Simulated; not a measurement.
# RuOs3Se4La2, a composed functional: a self-consistent calculation at fixed positions

Program: an electronic-structure code (development build), plane waves with its own PAW datasets. The cell is a crystal's, with a point defect. It was generated, and needn't be a real material.

## Input

Lengths are in Å, energies in eV and positions fractional. Keys for the starting density, mixing and convergence are left out.

```yaml
crystal:
  lattice:
    - [-2.297375, 6.881227, 5.493029]
    - [4.588861, -0.00155, -0.000518]
    - [2.294276, 2.293514, -5.494038]
  atoms:
    - { symbol: Ru, position: [0.377779, 0.251711, 0.875974] }
    - { symbol: Os, position: [0.87077, 0.258409, 0.367471] }
    - { symbol: Os, position: [0.133233, 0.761427, 0.612992] }
    - { symbol: Os, position: [0.627199, 0.744592, 0.126098] }
    - { symbol: Se, position: [0.183725, 0.384329, 0.438651] }
    - { symbol: Se, position: [0.684041, 0.38008, 0.93846] }
    - { symbol: Se, position: [0.314642, 0.60709, 0.066721] }
    - { symbol: Se, position: [0.805485, 0.618163, 0.562323] }
    - { symbol: La, position: [0.004099, 0.990441, 0.002999] }
    - { symbol: La, position: [0.502295, 0.993871, 0.494788] }
kpoints:
  mp_grid: { grid: [2, 4, 3], shift: [0.5, 0.5, 0.0] }
magnetization:
  spin_polarized: false
scf:
  occupations: { method: gaussian, width: 0.019 }
  lower_state_search: "off"
hamiltonian:
  pseudopotentials: { kind: paw }
  xc: { exchange: slater, correlation: pbe }
basis:
  ecutwfc: 420
```

## Result

- Free energy: -72200.2488 eV per cell, -7220.0249 eV per atom (its zero depends on the PAW datasets)
- Energy extrapolated to zero smearing: -72200.2482 eV per cell
- Valence electrons: 150
- k-points at the start of the run: 12
- Spin: not polarised

Electrons near each atom are the smooth valence density's integral over a sphere (radii in Å: Ru 1.40, Os 1.40, Se 1.40, La 1.40). The spheres may overlap, only waves up to 11 Å⁻¹ are summed, and the values aren't ionic charges.

| Atom | Electrons |
|---|---|
| Ru 1 | 14.86 |
| Os 2 | 14.53 |
| Os 3 | 14.52 |
| Os 4 | 14.55 |
| Se 5 | 15.02 |
| Se 6 | 15.02 |
| Se 7 | 14.95 |
| Se 8 | 14.95 |
| La 9 | 8.05 |
| La 10 | 8.05 |

Long-wave Fourier components of the smooth valence density, as its integral over the cell times exp(-iG·r), in electrons:

| h k l | d, Å | Re | Im |
|---|---|---|---|
| 1 0 0 | 8.466 | -1.74 | 0.21 |
| 0 0 1 | 5.725 | -0.24 | -1.92 |
| 1 0 -1 | 5.494 | -38.1 | 1.82 |
| 1 -1 -1 | 4.235 | -20.0 | -1.77 |
| 0 1 0 | 4.234 | -26.3 | -0.38 |
| 1 0 1 | 4.234 | -23.5 | -0.86 |
| 2 0 0 | 4.233 | -25.3 | -1.46 |
| 1 -1 0 | 4.035 | 1.30 | -1.15 |
| 0 1 1 | 4.034 | -0.18 | -0.77 |
| 2 0 -1 | 3.963 | 2.34 | 2.44 |
| 2 -1 -1 | 3.581 | 1.17 | -1.56 |
| 1 1 0 | 3.579 | 0.78 | -0.31 |
| 2 -1 0 | 3.245 | 14.4 | 0.31 |
| 1 1 1 | 3.243 | 14.5 | 1.98 |

This state isn't known to be the ground state.
